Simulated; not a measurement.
# Pr3Mg3Pt3, r2SCAN: a self-consistent calculation at fixed positions

Program: an electronic-structure code (development build), plane waves with its own PAW datasets. The cell is strained, with displaced atoms. It was generated, and needn't be a real material.

## Input

Lengths are in Å, energies in eV and positions fractional. Keys for the starting density, mixing and convergence are left out.

```yaml
crystal:
  lattice:
    - [7.450926, 0.114483, -0.001419]
    - [-3.626317, 6.378806, -0.001427]
    - [-0.000778, -0.001353, 4.171246]
  atoms:
    - { symbol: Pr, position: [0.594437, 0.996654, 0.997503], spin: 2.0 }
    - { symbol: Pr, position: [0.402758, 0.417487, 0.997162], spin: 2.0 }
    - { symbol: Pr, position: [0.993357, 0.575535, 0.999452], spin: 2.0 }
    - { symbol: Mg, position: [0.242551, 0.002021, 0.507406] }
    - { symbol: Mg, position: [0.761043, 0.766624, 0.50885] }
    - { symbol: Mg, position: [0.013079, 0.250673, 0.515333] }
    - { symbol: Pt, position: [0.008339, 0.000178, 0.986276] }
    - { symbol: Pt, position: [0.657204, 0.332722, 0.499148] }
    - { symbol: Pt, position: [0.334566, 0.661471, 0.488554] }
kpoints:
  mp_grid: { grid: [3, 3, 4], shift: [0.0, 0.5, 0.5] }
magnetization:
  spin_polarized: true
scf:
  occupations: { method: fermi_dirac, width: 0.0176 }
hamiltonian:
  pseudopotentials: { kind: paw }
  xc: r2scan
basis:
  ecutwfc: 500
```

## Result

- Free energy: -64244.0333 eV per cell, -7138.2259 eV per atom (its zero depends on the PAW datasets)
- Energy extrapolated to zero smearing: -64244.0302 eV per cell
- Valence electrons: 123
- k-points at the start of the run: 18
- Spin: collinear
- Total spin moment of the cell: about 7.6 μB

Electrons near each atom are the smooth valence density's integral over a sphere (radii in Å: Pr 1.40, Mg 1.40, Pt 1.40). The spheres may overlap, only waves up to 11 Å⁻¹ are summed, and the values aren't ionic charges. The spin moments are the program's own, from other spheres that don't overlap.

| Atom | Electrons | Spin moment, μB |
|---|---|---|
| Pr 1 | 10.45 | 2.22 |
| Pr 2 | 10.50 | 2.20 |
| Pr 3 | 10.46 | 2.27 |
| Mg 4 | 9.09 | 0.01 |
| Mg 5 | 9.08 | 0.02 |
| Mg 6 | 9.11 | 0.02 |
| Pt 7 | 17.11 | -0.01 |
| Pt 8 | 17.04 | -0.03 |
| Pt 9 | 17.09 | -0.03 |

Long-wave Fourier components of the smooth valence density, as its integral over the cell times exp(-iG·r), in electrons:

| h k l | d, Å | Re | Im |
|---|---|---|---|
| 1 0 0 | 6.534 | 2.31 | -1.77 |
| 0 1 0 | 6.434 | 1.60 | -0.68 |
| 1 -1 0 | 6.362 | 4.40 | 1.20 |
| 0 0 1 | 4.171 | -13.8 | 2.05 |
| 1 1 0 | 3.767 | 21.2 | -0.04 |
| 2 -1 0 | 3.724 | 23.3 | -1.24 |
| 1 -2 0 | 3.668 | 23.9 | -2.53 |
| 1 0 -1 | 3.517 | 13.4 | -1.73 |
| 1 0 1 | 3.515 | 12.1 | 2.68 |
| 0 1 -1 | 3.501 | 10.5 | -1.72 |
| 0 1 1 | 3.499 | 12.7 | 2.22 |
| 1 -1 1 | 3.488 | 10.7 | 2.47 |
| 1 -1 -1 | 3.488 | 10.1 | -1.61 |
| 2 0 0 | 3.267 | 4.80 | -2.04 |

This state isn't known to be the ground state. An open f shell has many self-consistent states, and a run often ends in a higher one.
